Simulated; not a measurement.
# Na2Tb2Se4, PBE +U: a self-consistent calculation at fixed positions

Program: an electronic-structure code (development build), plane waves with its own PAW datasets. The cell is a known structure type with other elements put in, at an estimated volume. It was generated, and needn't be a real material.

## Input

Lengths are in Å, energies in eV and positions fractional. Keys for the starting density, mixing and convergence are left out.

```yaml
crystal:
  lattice:
    - [2.07210017, 1.19633093, 7.07317073]
    - [-2.07210017, 3.58898068, 0.0]
    - [2.07210017, 5.98163044, -7.07317073]
  atoms:
    - { symbol: Na, position: [0.0, 0.0, 0.0], spin: 0.0 }
    - { symbol: Na, position: [0.5, 0.0, 0.5], spin: 0.0 }
    - { symbol: Tb, position: [0.0, 0.5, 0.5], spin: 6.0 }
    - { symbol: Tb, position: [0.5, 0.5, 0.0], spin: -6.0 }
    - { symbol: Se, position: [0.48476, 0.24238, 0.75762], spin: 0.0 }
    - { symbol: Se, position: [0.98476, 0.24238, 0.25762], spin: 0.0 }
    - { symbol: Se, position: [0.01524, 0.75762, 0.74238], spin: 0.0 }
    - { symbol: Se, position: [0.51524, 0.75762, 0.24238], spin: 0.0 }
kpoints:
  mp_grid: { grid: [3, 5, 3], shift: [0.5, 0.5, 0.5] }
magnetization:
  spin_polarized: true
scf:
  occupations: { method: fermi_dirac }
hamiltonian:
  pseudopotentials: { kind: paw }
  xc: pbe
  hubbard:
    projectors: all-electron-ortho-atomic
    sites: [{ species: Tb, l: f, u_eff: 5.63 }]
basis:
  ecutwfc: 420
```

## Result

- Free energy: -44749.5024 eV per cell, -5593.6878 eV per atom (its zero depends on the PAW datasets)
- Energy extrapolated to zero smearing: -44749.5024 eV per cell
- Valence electrons: 120
- k-points at the start of the run: 23
- Spin: collinear
- Total spin moment of the cell: about 0.0 μB

Electrons near each atom are the smooth valence density's integral over a sphere (radii in Å: Na 1.40, Tb 1.40, Se 1.40). The spheres may overlap, only waves up to 11 Å⁻¹ are summed, and the values aren't ionic charges. The spin moments are the program's own, from other spheres that don't overlap.

| Atom | Electrons | Spin moment, μB |
|---|---|---|
| Na 1 | 8.24 | 0.00 |
| Na 2 | 8.24 | 0.00 |
| Tb 3 | 16.64 | 6.00 |
| Tb 4 | 16.64 | -6.00 |
| Se 5 | 15.11 | 0.01 |
| Se 6 | 15.11 | -0.01 |
| Se 7 | 15.11 | -0.01 |
| Se 8 | 15.11 | 0.01 |

Long-wave Fourier components of the smooth valence density, as its integral over the cell times exp(-iG·r), in electrons:

| h k l | d, Å | Re | Im |
|---|---|---|---|
| 1 0 -1 | 7.073 | -25.7 | 0.00 |
| 1 0 1 | 3.539 | -9.18 | 0.00 |
| 0 1 2 | 3.539 | -9.18 | 0.00 |
| 0 1 0 | 3.539 | -9.18 | 0.00 |
| 2 0 -2 | 3.537 | -6.52 | 0.00 |
| 0 0 2 | 3.400 | -8.12 | 0.00 |
| 1 1 1 | 3.400 | -8.12 | 0.00 |
| 1 -1 -1 | 3.400 | -8.12 | 0.00 |
| 2 0 0 | 2.973 | 78.6 | 0.00 |
| 1 -1 -3 | 2.973 | 78.6 | 0.00 |
| 1 1 -1 | 2.973 | 78.6 | 0.00 |
| 2 1 0 | 2.740 | 1.28 | 0.00 |
| 2 -1 -2 | 2.740 | 1.28 | 0.00 |
| 1 0 -3 | 2.740 | 1.28 | 0.00 |

This state isn't known to be the ground state. An open f shell has many self-consistent states, and a run often ends in a higher one.
